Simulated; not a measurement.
# Ti2Se2, a composed functional: a self-consistent calculation at fixed positions

Program: an electronic-structure code (development build), plane waves with its own PAW datasets. The cell is a known structure type with other elements put in, at an estimated volume. It was generated, and needn't be a real material.

## Input

Lengths are in Å, energies in eV and positions fractional. Keys for the starting density, mixing and convergence are left out.

```yaml
crystal:
  lattice:
    - [2.017637, 3.49465, 0.0]
    - [-2.017637, 3.49465, 0.0]
    - [0.0, 0.0, 6.585612]
  atoms:
    - { symbol: Ti, position: [0.66667, 0.66666, 0.0], spin: 1.0 }
    - { symbol: Ti, position: [0.33334, 0.33333, 0.5], spin: 1.0 }
    - { symbol: Se, position: [0.66667, 0.66666, 0.375] }
    - { symbol: Se, position: [0.33334, 0.33333, 0.875] }
kpoints:
  mp_grid: { grid: [5, 5, 3], shift: [0, 0, 0] }
magnetization:
  spin_polarized: true
scf:
  occupations: { method: fermi_dirac }
hamiltonian:
  pseudopotentials: { kind: paw }
  xc: { exchange: pbe, correlation: pbe, exx: { coeff: 0.166 } }
basis:
  ecutwfc: 420
```

## Result

- Free energy: -15941.4627 eV per cell, -3985.3657 eV per atom (its zero depends on the PAW datasets)
- Energy extrapolated to zero smearing: -15941.4598 eV per cell
- Valence electrons: 56
- k-points at the start of the run: 10
- Spin: collinear
- Total spin moment of the cell: about 4.0 μB

Electrons near each atom are the smooth valence density's integral over a sphere (radii in Å: Ti 1.40, Se 1.40). The spheres may overlap, only waves up to 11 Å⁻¹ are summed, and the values aren't ionic charges. The spin moments are the program's own, from other spheres that don't overlap.

| Atom | Electrons | Spin moment, μB |
|---|---|---|
| Ti 1 | 11.01 | 1.45 |
| Ti 2 | 11.01 | 1.45 |
| Se 3 | 15.39 | -0.03 |
| Se 4 | 15.39 | -0.03 |

Long-wave Fourier components of the smooth valence density, as its integral over the cell times exp(-iG·r), in electrons:

| h k l | d, Å | Re | Im |
|---|---|---|---|
| 0 1 0 | 3.495 | -20.2 | 0.00 |
| 1 0 0 | 3.495 | -20.2 | 0.00 |
| 1 1 0 | 3.495 | -20.2 | 0.00 |
| 0 0 2 | 3.293 | 15.7 | 23.3 |
| 0 1 1 | 3.087 | 13.7 | -0.67 |
| 0 1 -1 | 3.087 | -13.7 | -0.67 |
| 1 0 1 | 3.087 | 13.7 | -0.67 |
| 1 0 -1 | 3.087 | -13.7 | -0.67 |
| 1 1 1 | 3.087 | -13.7 | 0.67 |
| 1 1 -1 | 3.087 | 13.7 | 0.67 |
| 0 1 2 | 2.397 | -6.12 | -9.13 |
| 0 1 -2 | 2.397 | -6.12 | 9.13 |
| 1 0 2 | 2.397 | -6.12 | -9.13 |
| 1 0 -2 | 2.397 | -6.12 | 9.13 |

This state isn't known to be the ground state.
